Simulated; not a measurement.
# FeK3C4, PBE: a self-consistent calculation at fixed positions

Program: an electronic-structure code (development build), plane waves with its own PAW datasets. The cell is a known structure type with other elements put in, then strained and with its atoms displaced. It was generated, and needn't be a real material.

## Input

Lengths are in Å, energies in eV and positions fractional. Keys for the starting density, mixing and convergence are left out.

```yaml
crystal:
  lattice:
    - [0.005188, 5.106949, -0.038019]
    - [3.730651, 0.003989, -0.04803]
    - [1.954144, 2.607945, -6.85232]
  atoms:
    - { symbol: Fe, position: [0.00747, 0.491269, 0.993598] }
    - { symbol: K, position: [0.480916, 0.000504, 0.002299] }
    - { symbol: K, position: [0.80632, 0.772068, 0.379804] }
    - { symbol: K, position: [0.175561, 0.194858, 0.616546] }
    - { symbol: C, position: [0.457145, 0.5995, 0.753521] }
    - { symbol: C, position: [0.797596, 0.599704, 0.743372] }
    - { symbol: C, position: [0.533954, 0.347712, 0.247924] }
    - { symbol: C, position: [0.216891, 0.375177, 0.249283] }
kpoints:
  mp_grid: { grid: [4, 5, 3], shift: [0.0, 0.5, 0.5] }
magnetization:
  spin_polarized: false
scf:
  occupations: { method: fermi_dirac }
  lower_state_search: "off"
hamiltonian:
  pseudopotentials: { kind: paw }
  xc: pbe
basis:
  ecutwfc: 420
```

## Result

- Free energy: -10083.6640 eV per cell, -1260.4580 eV per atom (its zero depends on the PAW datasets)
- Energy extrapolated to zero smearing: -10083.5380 eV per cell
- Valence electrons: 59
- k-points at the start of the run: 31
- Spin: not polarised

Electrons near each atom are the smooth valence density's integral over a sphere (radii in Å: Fe 1.40, K 1.40, C 1.06). The spheres may overlap, only waves up to 11 Å⁻¹ are summed, and the values aren't ionic charges.

| Atom | Electrons |
|---|---|
| Fe 1 | 15.15 |
| K 2 | 8.12 |
| K 3 | 8.02 |
| K 4 | 8.04 |
| C 5 | 3.45 |
| C 6 | 3.45 |
| C 7 | 3.54 |
| C 8 | 3.55 |

Long-wave Fourier components of the smooth valence density, as its integral over the cell times exp(-iG·r), in electrons:

| h k l | d, Å | Re | Im |
|---|---|---|---|
| 0 0 1 | 6.807 | 11.1 | 0.35 |
| 1 0 1 | 4.805 | 6.46 | -0.32 |
| 1 0 0 | 4.758 | 7.67 | -1.43 |
| 0 1 1 | 3.621 | -8.39 | -1.63 |
| 0 1 0 | 3.574 | -11.7 | -1.39 |
| 1 0 2 | 3.418 | 0.56 | -0.81 |
| 0 0 2 | 3.404 | 8.14 | 0.66 |
| 1 0 -1 | 3.367 | -0.16 | -2.69 |
| 1 1 1 | 3.014 | -1.39 | 1.26 |
| 1 -1 0 | 3.009 | -2.15 | -0.49 |
| 0 1 2 | 2.918 | -8.96 | -1.92 |
| 0 1 -1 | 2.846 | -8.39 | -0.20 |
| 1 1 2 | 2.787 | -21.9 | -2.93 |
| 1 -1 -1 | 2.764 | -21.3 | 1.34 |

This state isn't known to be the ground state.
